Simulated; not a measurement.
# Bi2P2O8, r2SCAN with spin-orbit coupling: a self-consistent calculation at fixed positions

Program: an electronic-structure code (development build), plane waves with its own PAW datasets. The cell is a known structure type with other elements put in, at an estimated volume. It was generated, and needn't be a real material.

## Input

Lengths are in Å, energies in eV and positions fractional. Keys for the starting density, mixing and convergence are left out.

```yaml
crystal:
  lattice:
    - [0.0, 4.96826, 0.0]
    - [4.96826, 0.0, 0.0]
    - [2.48413, 2.48413, -5.721323]
  atoms:
    - { symbol: Bi, position: [0.5, 0.5, 0.0] }
    - { symbol: Bi, position: [0.25, 0.75, 0.5] }
    - { symbol: P, position: [0.0, 0.0, 0.0] }
    - { symbol: P, position: [0.75, 0.25, 0.5] }
    - { symbol: O, position: [0.229, 0.293, 0.84] }
    - { symbol: O, position: [0.043, 0.181, 0.34] }
    - { symbol: O, position: [0.931, 0.867, 0.84] }
    - { symbol: O, position: [0.617, 0.479, 0.34] }
    - { symbol: O, position: [0.521, 0.957, 0.66] }
    - { symbol: O, position: [0.707, 0.069, 0.16] }
    - { symbol: O, position: [0.819, 0.383, 0.66] }
    - { symbol: O, position: [0.133, 0.771, 0.16] }
kpoints:
  mp_grid: { grid: [4, 4, 3], shift: [0.0, 0.0, 0.5] }
magnetization:
  noncollinear: true
  spin_orbit: true
scf:
  occupations: { method: fermi_dirac }
hamiltonian:
  pseudopotentials: { kind: paw_fr }
  xc: r2scan
basis:
  ecutwfc: 500
```

## Result

- Free energy: -30822.6576 eV per cell, -2568.5548 eV per atom (its zero depends on the PAW datasets)
- Energy extrapolated to zero smearing: -30822.6576 eV per cell
- Valence electrons: 88
- k-points at the start of the run: 26
- Spin: spinor wavefunctions, with every site's spin moment under 0.01 μB

Electrons near each atom are the smooth valence density's integral over a sphere (radii in Å: Bi 1.40, P 1.39, O 0.95). The spheres may overlap, only waves up to 11 Å⁻¹ are summed, and the values aren't ionic charges.

| Atom | Electrons |
|---|---|
| Bi 1 | 12.47 |
| Bi 2 | 12.47 |
| P 3 | 8.83 |
| P 4 | 8.83 |
| O 5 | 5.88 |
| O 6 | 5.88 |
| O 7 | 5.88 |
| O 8 | 5.88 |
| O 9 | 5.88 |
| O 10 | 5.88 |
| O 11 | 5.88 |
| O 12 | 5.88 |

Long-wave Fourier components of the smooth valence density, as the integral over the cell of the density times exp(-iG·r), in electrons:

| h k l | d, Å | Re | Im |
|---|---|---|---|
| 0 1 0 | 4.557 | -1.99 | 1.99 |
| 0 1 1 | 4.557 | -1.99 | -1.99 |
| 1 0 0 | 4.557 | -1.99 | -1.99 |
| 1 0 1 | 4.557 | -1.99 | 1.99 |
| 0 1 2 | 3.026 | -2.67 | 2.67 |
| 0 1 -1 | 3.026 | -2.67 | -2.67 |
| 1 0 2 | 3.026 | -2.67 | -2.67 |
| 1 0 -1 | 3.026 | -2.67 | 2.67 |
| 1 1 0 | 2.994 | 21.1 | 0.00 |
| 1 1 2 | 2.994 | 21.1 | 0.00 |
| 1 -1 1 | 2.994 | 21.1 | 0.00 |
| 1 -1 -1 | 2.994 | 21.1 | 0.00 |
| 0 0 2 | 2.861 | 2.72 | 0.00 |
| 0 2 1 | 2.484 | -4.24 | 0.00 |

This state isn't known to be the ground state.
